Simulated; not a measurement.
# TiRb2Cl6, HSE06: a self-consistent calculation at fixed positions

Program: an electronic-structure code (development build), plane waves with its own PAW datasets. The cell is a known structure type with other elements put in, at an estimated volume. It was generated, and needn't be a real material.

## Input

Lengths are in Å, energies in eV and positions fractional. Keys for the starting density, mixing and convergence are left out.

```yaml
crystal:
  lattice:
    - [0.0, 5.084894, 5.084894]
    - [5.084894, 0.0, 5.084894]
    - [5.084894, 5.084894, 0.0]
  atoms:
    - { symbol: Ti, position: [0.0, 0.0, 0.0] }
    - { symbol: Rb, position: [0.25, 0.25, 0.25] }
    - { symbol: Rb, position: [0.75, 0.75, 0.75] }
    - { symbol: Cl, position: [0.77, 0.23, 0.23] }
    - { symbol: Cl, position: [0.23, 0.77, 0.23] }
    - { symbol: Cl, position: [0.23, 0.77, 0.77] }
    - { symbol: Cl, position: [0.77, 0.23, 0.77] }
    - { symbol: Cl, position: [0.23, 0.23, 0.77] }
    - { symbol: Cl, position: [0.77, 0.77, 0.23] }
kpoints:
  mp_grid: { grid: [2, 2, 2], shift: [0, 0, 0] }
magnetization:
  spin_polarized: false
scf:
  occupations: { method: fermi_dirac }
hamiltonian:
  pseudopotentials: { kind: paw }
  xc: hse06
basis:
  ecutwfc: 420
```

## Result

The hybrid ran on the mesh above. Its free energy and density were then corrected to a 3×3×3 mesh, by adding the change that a PBE run showed between the two meshes.

- Free energy: -15536.7232 eV per cell, -1726.3026 eV per atom (its zero depends on the PAW datasets)
- Valence electrons: 72
- k-points at the start of the run: 3
- Spin: not polarised

Electrons near each atom are the smooth valence density's integral over a sphere (radii in Å: Ti 1.40, Rb 1.40, Cl 1.28). The spheres may overlap, only waves up to 11 Å⁻¹ are summed, and the values aren't ionic charges.

| Atom | Electrons |
|---|---|
| Ti 1 | 11.00 |
| Rb 2 | 7.43 |
| Rb 3 | 7.43 |
| Cl 4 | 6.26 |
| Cl 5 | 6.26 |
| Cl 6 | 6.26 |
| Cl 7 | 6.26 |
| Cl 8 | 6.26 |
| Cl 9 | 6.26 |

Long-wave Fourier components of the smooth valence density, as its integral over the cell times exp(-iG·r), in electrons:

| h k l | d, Å | Re | Im |
|---|---|---|---|
| 0 0 1 | 5.872 | 14.5 | 0.00 |
| 0 1 0 | 5.872 | 14.5 | 0.00 |
| 1 0 0 | 5.872 | 14.5 | 0.00 |
| 1 1 1 | 5.872 | 14.5 | 0.00 |
| 0 1 1 | 5.085 | 8.01 | 0.00 |
| 1 0 1 | 5.085 | 8.01 | 0.00 |
| 1 1 0 | 5.085 | 8.01 | 0.00 |
| 0 1 -1 | 3.596 | 9.92 | 0.00 |
| 1 0 -1 | 3.596 | 9.92 | 0.00 |
| 1 1 2 | 3.596 | 9.92 | 0.00 |
| 1 2 1 | 3.596 | 9.92 | 0.00 |
| 1 -1 0 | 3.596 | 9.92 | 0.00 |
| 2 1 1 | 3.596 | 9.92 | 0.00 |
| 0 1 2 | 3.066 | 6.27 | 0.00 |

This state isn't known to be the ground state.
